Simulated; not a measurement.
# TiNaS2, PBE0: a self-consistent calculation at fixed positions

Program: an electronic-structure code (development build), plane waves with its own PAW datasets. The cell is strained, with displaced atoms. It was generated, and needn't be a real material.

## Input

Lengths are in Å, energies in eV and positions fractional. Keys for the starting density, mixing and convergence are left out.

```yaml
crystal:
  lattice:
    - [1.668723, 3.014266, 0.004449]
    - [-1.739385, 3.055062, 0.010016]
    - [-1.726838, 1.048464, 6.925245]
  atoms:
    - { symbol: Ti, position: [0.021237, 0.963385, 0.001326], spin: 1.0 }
    - { symbol: Na, position: [0.499588, 0.017962, 0.485092] }
    - { symbol: S, position: [0.279656, 0.444512, 0.836208] }
    - { symbol: S, position: [0.747081, 0.515707, 0.192801] }
kpoints:
  mp_grid: { grid: [6, 6, 3], shift: [0, 0, 0] }
magnetization:
  spin_polarized: true
scf:
  occupations: { method: methfessel_paxton, width: 0.0671 }
hamiltonian:
  pseudopotentials: { kind: paw }
  xc: pbe0
basis:
  ecutwfc: 420
```

## Result

- Free energy: -5796.6128 eV per cell, -1449.1532 eV per atom (its zero depends on the PAW datasets)
- Energy extrapolated to zero smearing: -5796.6128 eV per cell
- Valence electrons: 33
- k-points at the start of the run: 56
- Spin: collinear
- Total spin moment of the cell: about 1.0 μB

Electrons near each atom are the smooth valence density's integral over a sphere (radii in Å: Ti 1.40, Na 1.40, S 1.32). The spheres may overlap, only waves up to 11 Å⁻¹ are summed, and the values aren't ionic charges. The spin moments are the program's own, from other spheres that don't overlap.

| Atom | Electrons | Spin moment, μB |
|---|---|---|
| Ti 1 | 11.43 | 0.67 |
| Na 2 | 8.25 | 0.01 |
| S 3 | 5.69 | 0.00 |
| S 4 | 5.60 | -0.01 |

Long-wave Fourier components of the smooth valence density, as its integral over the cell times exp(-iG·r), in electrons:

| h k l | d, Å | Re | Im |
|---|---|---|---|
| 0 0 1 | 6.920 | 6.98 | -1.30 |
| 0 0 2 | 3.460 | 10.7 | 1.95 |
| 1 1 0 | 3.000 | 0.02 | 1.42 |
| 0 1 1 | 2.973 | -0.75 | 1.70 |
| 1 1 1 | 2.916 | 8.82 | 0.80 |
| 1 0 0 | 2.912 | -0.02 | -0.93 |
| 0 1 0 | 2.879 | 8.52 | 0.27 |
| 1 0 -1 | 2.830 | 8.82 | -1.52 |
| 1 1 -1 | 2.614 | 16.0 | -0.13 |
| 0 1 2 | 2.604 | 15.7 | 1.64 |
| 1 0 1 | 2.559 | 15.7 | -0.88 |
| 1 1 2 | 2.455 | -2.45 | 0.38 |
| 0 1 -1 | 2.427 | -2.14 | 2.22 |
| 1 0 -2 | 2.401 | -2.34 | 0.17 |

This state isn't known to be the ground state. A hybrid can settle in a wrong state on a partly filled d or f shell, so these values are doubtful.
